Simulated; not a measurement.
# Cd2P2S6, PBE: a self-consistent calculation at fixed positions

Program: an electronic-structure code (development build), plane waves with its own PAW datasets. The cell is strained, with displaced atoms. It was generated, and needn't be a real material.

## Input

Lengths are in Å, energies in eV and positions fractional. Keys for the starting density, mixing and convergence are left out.

```yaml
crystal:
  lattice:
    - [3.218245, 5.66245, 0.083569]
    - [-3.13808, 5.616167, 0.082101]
    - [-3.16327, 1.956464, 6.728835]
  atoms:
    - { symbol: Cd, position: [0.364967, 0.29373, 0.035744] }
    - { symbol: Cd, position: [0.667274, 0.683233, 0.987543] }
    - { symbol: P, position: [0.042935, 0.890074, 0.152681] }
    - { symbol: P, position: [0.909805, 0.094793, 0.80511] }
    - { symbol: S, position: [0.774928, 0.095908, 0.278] }
    - { symbol: S, position: [0.11676, 0.501846, 0.274414] }
    - { symbol: S, position: [0.417904, 0.798116, 0.273332] }
    - { symbol: S, position: [0.211856, 0.865262, 0.728373] }
    - { symbol: S, position: [0.936549, 0.496565, 0.726272] }
    - { symbol: S, position: [0.571336, 0.173771, 0.757075] }
kpoints:
  mp_grid: { grid: [4, 4, 3], shift: [0.0, 0.5, 0.0] }
magnetization:
  spin_polarized: false
scf:
  occupations: { method: fermi_dirac }
  lower_state_search: "off"
hamiltonian:
  pseudopotentials: { kind: paw }
  xc: pbe
basis:
  ecutwfc: 420
```

## Result

- Free energy: -23434.7690 eV per cell, -2343.4769 eV per atom (its zero depends on the PAW datasets)
- Energy extrapolated to zero smearing: -23434.7687 eV per cell
- Valence electrons: 86
- k-points at the start of the run: 24
- Spin: not polarised

Electrons near each atom are the smooth valence density's integral over a sphere (radii in Å: Cd 1.40, P 1.39, S 1.32). The spheres may overlap, only waves up to 11 Å⁻¹ are summed, and the values aren't ionic charges.

| Atom | Electrons |
|---|---|
| Cd 1 | 18.60 |
| Cd 2 | 18.52 |
| P 3 | 5.04 |
| P 4 | 5.06 |
| S 5 | 5.33 |
| S 6 | 5.39 |
| S 7 | 5.15 |
| S 8 | 5.36 |
| S 9 | 5.05 |
| S 10 | 5.45 |

Long-wave Fourier components of the smooth valence density, as its integral over the cell times exp(-iG·r), in electrons:

| h k l | d, Å | Re | Im |
|---|---|---|---|
| 0 0 1 | 6.700 | 35.7 | -2.13 |
| 1 0 0 | 5.389 | -12.3 | 1.44 |
| 1 1 0 | 5.386 | -12.5 | 4.41 |
| 0 1 1 | 5.327 | -7.57 | 0.28 |
| 1 1 1 | 4.980 | -9.43 | 2.23 |
| 1 0 -1 | 4.842 | -11.0 | -0.12 |
| 0 1 0 | 4.798 | -5.25 | 0.50 |
| 1 0 1 | 3.759 | -21.5 | 4.93 |
| 0 1 2 | 3.737 | -18.3 | 1.44 |
| 1 1 -1 | 3.697 | -20.6 | 0.24 |
| 0 0 2 | 3.350 | 7.26 | -3.20 |
| 1 1 2 | 3.320 | -11.4 | -0.47 |
| 2 1 0 | 3.255 | 23.6 | -2.68 |
| 1 0 -2 | 3.237 | -9.70 | 1.60 |

This state isn't known to be the ground state.
